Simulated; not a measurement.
# ScLi, a composed functional: a self-consistent calculation at fixed positions

Program: an electronic-structure code (development build), plane waves with its own PAW datasets. The cell is a known structure type with other elements put in, at an estimated volume. It was generated, and needn't be a real material.

## Input

Lengths are in Å, energies in eV and positions fractional. Keys for the starting density, mixing and convergence are left out.

```yaml
crystal:
  lattice:
    - [0.0, 2.550291, 2.550291]
    - [2.550291, 0.0, 2.550291]
    - [2.550291, 2.550291, 0.0]
  atoms:
    - { symbol: Sc, position: [0.0, 0.0, 0.0] }
    - { symbol: Li, position: [0.5, 0.5, 0.5] }
kpoints:
  mp_grid: { grid: [4, 4, 4], shift: [0, 0, 0] }
magnetization:
  spin_polarized: false
scf:
  occupations: { method: fermi_dirac }
hamiltonian:
  pseudopotentials: { kind: paw }
  xc:
    exchange: pbe
    correlation: pbe
    exx: { coeff: 0.318, omega: 0.117 }
basis:
  ecutwfc: 420
```

## Result

The hybrid ran on the mesh above. Its free energy and density were then corrected to a 6×6×6 mesh, by adding the change that a PBE run showed between the two meshes.

- Free energy: -2339.2447 eV per cell, -1169.6223 eV per atom (its zero depends on the PAW datasets)
- Valence electrons: 14
- k-points at the start of the run: 8
- Spin: not polarised

Electrons near each atom are the smooth valence density's integral over a sphere (radii in Å: Sc 1.40, Li 1.40). The spheres may overlap, only waves up to 11 Å⁻¹ are summed, and the values aren't ionic charges.

| Atom | Electrons |
|---|---|
| Sc 1 | 9.44 |
| Li 2 | 3.09 |

Long-wave Fourier components of the smooth valence density, as its integral over the cell times exp(-iG·r), in electrons:

| h k l | d, Å | Re | Im |
|---|---|---|---|
| 0 0 1 | 2.945 | 4.33 | 0.00 |
| 0 1 0 | 2.945 | 4.33 | 0.00 |
| 1 0 0 | 2.945 | 4.33 | 0.00 |
| 1 1 1 | 2.945 | 4.33 | 0.00 |
| 0 1 1 | 2.550 | 6.82 | 0.00 |
| 1 0 1 | 2.550 | 6.82 | 0.00 |
| 1 1 0 | 2.550 | 6.82 | 0.00 |
| 0 1 -1 | 1.803 | 4.97 | 0.00 |
| 1 0 -1 | 1.803 | 4.97 | 0.00 |
| 1 1 2 | 1.803 | 4.97 | 0.00 |
| 1 -1 0 | 1.803 | 4.97 | 0.00 |
| 1 2 1 | 1.803 | 4.97 | 0.00 |
| 2 1 1 | 1.803 | 4.97 | 0.00 |
| 0 1 2 | 1.538 | 1.29 | 0.00 |

This state isn't known to be the ground state.
